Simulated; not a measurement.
# Na6P2, a composed functional: a self-consistent calculation at fixed positions

Program: an electronic-structure code (development build), plane waves with its own PAW datasets. The cell matches entry 2207375 of the Crystallography Open Database, at 1.018 times its volume per atom.

## Input

Lengths are in Å, energies in eV and positions fractional. Keys for the starting density, mixing and convergence are left out.

```yaml
crystal:
  lattice:
    - [2.490094, 4.312965, 0.0]
    - [-2.490094, 4.312965, 0.0]
    - [0.0, 0.0, 8.838849]
  atoms:
    - { symbol: Na, position: [0.0, 0.0, 0.25] }
    - { symbol: Na, position: [0.0, 0.0, 0.75] }
    - { symbol: Na, position: [0.3333, 0.3334, 0.58062] }
    - { symbol: Na, position: [0.6666, 0.6667, 0.08062] }
    - { symbol: Na, position: [0.3333, 0.3334, 0.91938] }
    - { symbol: Na, position: [0.6667, 0.6667, 0.41938] }
    - { symbol: P, position: [0.3333, 0.3334, 0.25] }
    - { symbol: P, position: [0.6666, 0.6667, 0.75] }
kpoints:
  mp_grid: { grid: [4, 4, 2], shift: [0.0, 0.0, 0.0] }
magnetization:
  spin_polarized: false
scf:
  occupations: { method: gaussian, width: 0.164 }
  lower_state_search: "off"
hamiltonian:
  pseudopotentials: { kind: paw }
  xc: { exchange: b88, correlation: lyp }
basis:
  ecutwfc: 420
```

## Result

- Free energy: -10459.3609 eV per cell, -1307.4201 eV per atom (its zero depends on the PAW datasets)
- Energy extrapolated to zero smearing: -10459.3604 eV per cell
- Valence electrons: 64
- k-points at the start of the run: 20
- Spin: not polarised

Electrons near each atom are the smooth valence density's integral over a sphere (radii in Å: Na 1.40, P 1.39). The spheres may overlap, only waves up to 11 Å⁻¹ are summed, and the values aren't ionic charges.

| Atom | Electrons |
|---|---|
| Na 1 | 8.34 |
| Na 2 | 8.34 |
| Na 3 | 8.28 |
| Na 4 | 8.28 |
| Na 5 | 8.28 |
| Na 6 | 8.28 |
| P 7 | 4.34 |
| P 8 | 4.34 |

Long-wave Fourier components of the smooth valence density, as its integral over the cell times exp(-iG·r), in electrons:

| h k l | d, Å | Re | Im |
|---|---|---|---|
| 0 0 2 | 4.419 | -6.13 | 0.00 |
| 0 1 0 | 4.313 | -3.44 | 0.01 |
| 1 0 0 | 4.313 | -3.43 | 0.00 |
| 1 1 0 | 4.313 | -3.43 | 0.00 |
| 0 1 1 | 3.876 | 7.12 | 0.00 |
| 0 1 -1 | 3.876 | -7.12 | 0.00 |
| 1 0 1 | 3.876 | 7.12 | 0.00 |
| 1 0 -1 | 3.876 | -7.13 | 0.00 |
| 1 1 1 | 3.876 | -7.12 | 0.00 |
| 1 1 -1 | 3.876 | 7.13 | 0.00 |
| 0 1 2 | 3.087 | -18.8 | 0.00 |
| 0 1 -2 | 3.087 | -18.8 | 0.00 |
| 1 0 2 | 3.087 | -18.8 | 0.00 |
| 1 0 -2 | 3.087 | -18.7 | 0.00 |

This state isn't known to be the ground state.
